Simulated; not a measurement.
# Re2Ag2O8, PBE: a self-consistent calculation at fixed positions

Program: an electronic-structure code (development build), plane waves with its own PAW datasets. The cell matches entry 2008824 of the Crystallography Open Database, at 1.036 times its volume per atom.

## Input

Lengths are in Å, energies in eV and positions fractional. Keys for the starting density, mixing and convergence are left out.

```yaml
crystal:
  lattice:
    - [0.0, 5.435802, 0.0]
    - [5.435802, 0.0, 0.0]
    - [2.717901, 2.717901, -5.966188]
  atoms:
    - { symbol: Re, position: [0.375, 0.125, 0.75] }
    - { symbol: Re, position: [0.625, 0.875, 0.25] }
    - { symbol: Ag, position: [0.125, 0.375, 0.25] }
    - { symbol: Ag, position: [0.875, 0.625, 0.75] }
    - { symbol: O, position: [0.42408, 0.27248, 0.91624] }
    - { symbol: O, position: [0.77248, 0.65968, 0.41624] }
    - { symbol: O, position: [0.15968, 0.81128, 0.91624] }
    - { symbol: O, position: [0.31128, 0.92408, 0.41624] }
    - { symbol: O, position: [0.57592, 0.72752, 0.08376] }
    - { symbol: O, position: [0.22752, 0.34032, 0.58376] }
    - { symbol: O, position: [0.84032, 0.18872, 0.08376] }
    - { symbol: O, position: [0.68872, 0.07592, 0.58376] }
kpoints:
  mp_grid: { grid: [4, 4, 3], shift: [0.0, 0.0, 0.5] }
magnetization:
  spin_polarized: false
scf:
  occupations: { method: fermi_dirac }
  lower_state_search: "off"
hamiltonian:
  pseudopotentials: { kind: paw }
  xc: pbe
basis:
  ecutwfc: 420
```

## Result

- Free energy: -41452.5029 eV per cell, -3454.3752 eV per atom (its zero depends on the PAW datasets)
- Energy extrapolated to zero smearing: -41452.5029 eV per cell
- Valence electrons: 116
- k-points at the start of the run: 26
- Spin: not polarised

Electrons near each atom are the smooth valence density's integral over a sphere (radii in Å: Re 1.40, Ag 1.40, O 0.95). The spheres may overlap, only waves up to 11 Å⁻¹ are summed, and the values aren't ionic charges.

| Atom | Electrons |
|---|---|
| Re 1 | 15.41 |
| Re 2 | 15.41 |
| Ag 3 | 17.73 |
| Ag 4 | 17.73 |
| O 5 | 5.71 |
| O 6 | 5.72 |
| O 7 | 5.71 |
| O 8 | 5.72 |
| O 9 | 5.71 |
| O 10 | 5.72 |
| O 11 | 5.71 |
| O 12 | 5.72 |

Long-wave Fourier components of the smooth valence density, as its integral over the cell times exp(-iG·r), in electrons:

| h k l | d, Å | Re | Im |
|---|---|---|---|
| 0 1 0 | 4.947 | -0.30 | 0.00 |
| 0 1 1 | 4.947 | -0.30 | 0.00 |
| 1 0 0 | 4.947 | 0.30 | 0.00 |
| 1 0 1 | 4.947 | -0.30 | 0.00 |
| 1 1 0 | 3.231 | -45.2 | 0.00 |
| 1 1 2 | 3.231 | 45.2 | 0.00 |
| 1 -1 1 | 3.231 | 45.2 | 0.00 |
| 1 -1 -1 | 3.231 | -45.2 | 0.00 |
| 0 1 2 | 3.210 | -0.55 | 0.00 |
| 0 1 -1 | 3.210 | -0.55 | 0.00 |
| 1 0 2 | 3.210 | 0.55 | 0.00 |
| 1 0 -1 | 3.210 | -0.55 | 0.00 |
| 0 0 2 | 2.983 | -23.7 | 0.00 |
| 0 2 1 | 2.718 | 20.4 | 0.00 |

This state isn't known to be the ground state.
